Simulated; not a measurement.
# Ir2GaB2Ce, r2SCAN0: a self-consistent calculation at fixed positions

Program: an electronic-structure code (development build), plane waves with its own PAW datasets. The cell is a crystal's, with a point defect. It was generated, and needn't be a real material.

## Input

Lengths are in Å, energies in eV and positions fractional. Keys for the starting density, mixing and convergence are left out.

```yaml
crystal:
  lattice:
    - [-0.010369, 3.899639, -0.00649]
    - [3.89537, -0.010369, -0.002351]
    - [1.945664, 1.953367, -5.233035]
  atoms:
    - { symbol: Ir, position: [0.726307, 0.167759, 0.522472] }
    - { symbol: Ir, position: [0.269082, 0.741027, 0.479739] }
    - { symbol: Ga, position: [0.968696, 0.002985, 0.019141] }
    - { symbol: B, position: [0.184234, 0.20406, 0.697651] }
    - { symbol: B, position: [0.834319, 0.832605, 0.317453] }
    - { symbol: Ce, position: [0.496542, 0.480207, 0.020769] }
kpoints:
  mp_grid: { grid: [3, 3, 2], shift: [0, 0, 0] }
magnetization:
  spin_polarized: false
scf:
  occupations: { method: fermi_dirac }
hamiltonian:
  pseudopotentials: { kind: paw }
  xc: r2scan0
basis:
  ecutwfc: 500
```

## Result

The hybrid ran on the mesh above. Its free energy and density were then corrected to a 5×5×4 mesh, by adding the change that an r2SCAN run showed between the two meshes.

- Free energy: -34577.1205 eV per cell, -5762.8534 eV per atom (its zero depends on the PAW datasets)
- Valence electrons: 65
- k-points at the start of the run: 10
- Spin: not polarised

Electrons near each atom are the smooth valence density's integral over a sphere (radii in Å: Ir 1.40, Ga 1.40, B 1.15, Ce 1.40). The spheres may overlap, only waves up to 11 Å⁻¹ are summed, and the values aren't ionic charges.

| Atom | Electrons |
|---|---|
| Ir 1 | 16.47 |
| Ir 2 | 16.51 |
| Ga 3 | 13.76 |
| B 4 | 3.57 |
| B 5 | 4.01 |
| Ce 6 | 9.39 |

Long-wave Fourier components of the smooth valence density, as its integral over the cell times exp(-iG·r), in electrons:

| h k l | d, Å | Re | Im |
|---|---|---|---|
| 0 0 1 | 5.229 | -10.1 | -2.19 |
| 1 0 1 | 3.658 | 6.55 | 1.16 |
| 0 1 1 | 3.652 | 4.39 | -2.40 |
| 1 0 0 | 3.650 | 2.40 | 1.74 |
| 0 1 0 | 3.649 | 10.7 | 0.46 |
| 1 -1 0 | 2.763 | -2.90 | 6.60 |
| 1 1 1 | 2.749 | -2.29 | -5.21 |
| 0 0 2 | 2.614 | 26.1 | -2.91 |
| 1 0 2 | 2.603 | 5.47 | 0.71 |
| 0 1 2 | 2.599 | 2.31 | -1.52 |
| 0 1 -1 | 2.596 | -2.81 | -1.64 |
| 1 0 -1 | 2.595 | 7.12 | 2.28 |
| 1 -1 1 | 2.445 | 24.6 | -4.18 |
| 1 -1 -1 | 2.442 | 24.9 | -1.46 |

This state isn't known to be the ground state.
